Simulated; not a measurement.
# PtK2I6, r2SCAN: a self-consistent calculation at fixed positions

Program: an electronic-structure code (development build), plane waves with its own PAW datasets. The cell is a known structure type with other elements put in, then strained and with its atoms displaced. It was generated, and needn't be a real material.

## Input

Lengths are in Å, energies in eV and positions fractional. Keys for the starting density, mixing and convergence are left out.

```yaml
crystal:
  lattice:
    - [-0.182127, 5.651728, 5.474323]
    - [5.190734, 0.016106, 5.27609]
    - [5.355079, 5.617841, -0.148239]
  atoms:
    - { symbol: Pt, position: [0.001781, 0.937497, 0.007783] }
    - { symbol: K, position: [0.296067, 0.189134, 0.229977] }
    - { symbol: K, position: [0.748757, 0.700388, 0.811704] }
    - { symbol: I, position: [0.763902, 0.241233, 0.262608] }
    - { symbol: I, position: [0.276795, 0.713285, 0.225031] }
    - { symbol: I, position: [0.222501, 0.797957, 0.741075] }
    - { symbol: I, position: [0.707304, 0.220745, 0.7457] }
    - { symbol: I, position: [0.263518, 0.203568, 0.684471] }
    - { symbol: I, position: [0.75958, 0.762422, 0.182327] }
kpoints:
  mp_grid: { grid: [3, 3, 3], shift: [0.5, 0.0, 0.5] }
magnetization:
  spin_polarized: false
scf:
  occupations: { method: gaussian, width: 0.0255 }
  lower_state_search: "off"
hamiltonian:
  pseudopotentials: { kind: paw }
  xc: r2scan
basis:
  ecutwfc: 500
```

## Result

- Free energy: -60793.5950 eV per cell, -6754.8439 eV per atom (its zero depends on the PAW datasets)
- Energy extrapolated to zero smearing: -60793.5940 eV per cell
- Valence electrons: 138
- k-points at the start of the run: 14
- Spin: not polarised

Electrons near each atom are the smooth valence density's integral over a sphere (radii in Å: Pt 1.40, K 1.40, I 1.40). The spheres may overlap, only waves up to 11 Å⁻¹ are summed, and the values aren't ionic charges.

| Atom | Electrons |
|---|---|
| Pt 1 | 17.35 |
| K 2 | 7.81 |
| K 3 | 7.82 |
| I 4 | 15.08 |
| I 5 | 15.09 |
| I 6 | 15.37 |
| I 7 | 15.06 |
| I 8 | 15.08 |
| I 9 | 15.36 |

Long-wave Fourier components of the smooth valence density, as the integral over the cell of the density times exp(-iG·r), in electrons:

| h k l | d, Å | Re | Im |
|---|---|---|---|
| 1 0 0 | 6.486 | 10.7 | 0.13 |
| 0 0 1 | 6.435 | 19.8 | -1.04 |
| 1 1 1 | 6.195 | 12.9 | 5.81 |
| 0 1 0 | 6.172 | 25.0 | 5.88 |
| 1 0 1 | 5.627 | 28.4 | 9.53 |
| 1 1 0 | 5.441 | 27.5 | 6.62 |
| 0 1 1 | 5.356 | 24.1 | 28.2 |
| 1 0 -1 | 3.945 | 1.69 | 9.76 |
| 2 1 1 | 3.929 | 4.93 | -15.9 |
| 0 1 -1 | 3.894 | -1.31 | 13.1 |
| 1 -1 0 | 3.885 | -0.40 | -15.1 |
| 1 1 2 | 3.874 | -7.14 | 13.4 |
| 1 2 1 | 3.700 | -1.84 | 18.7 |
| 2 0 1 | 3.399 | 26.9 | 0.98 |

This state isn't known to be the ground state.
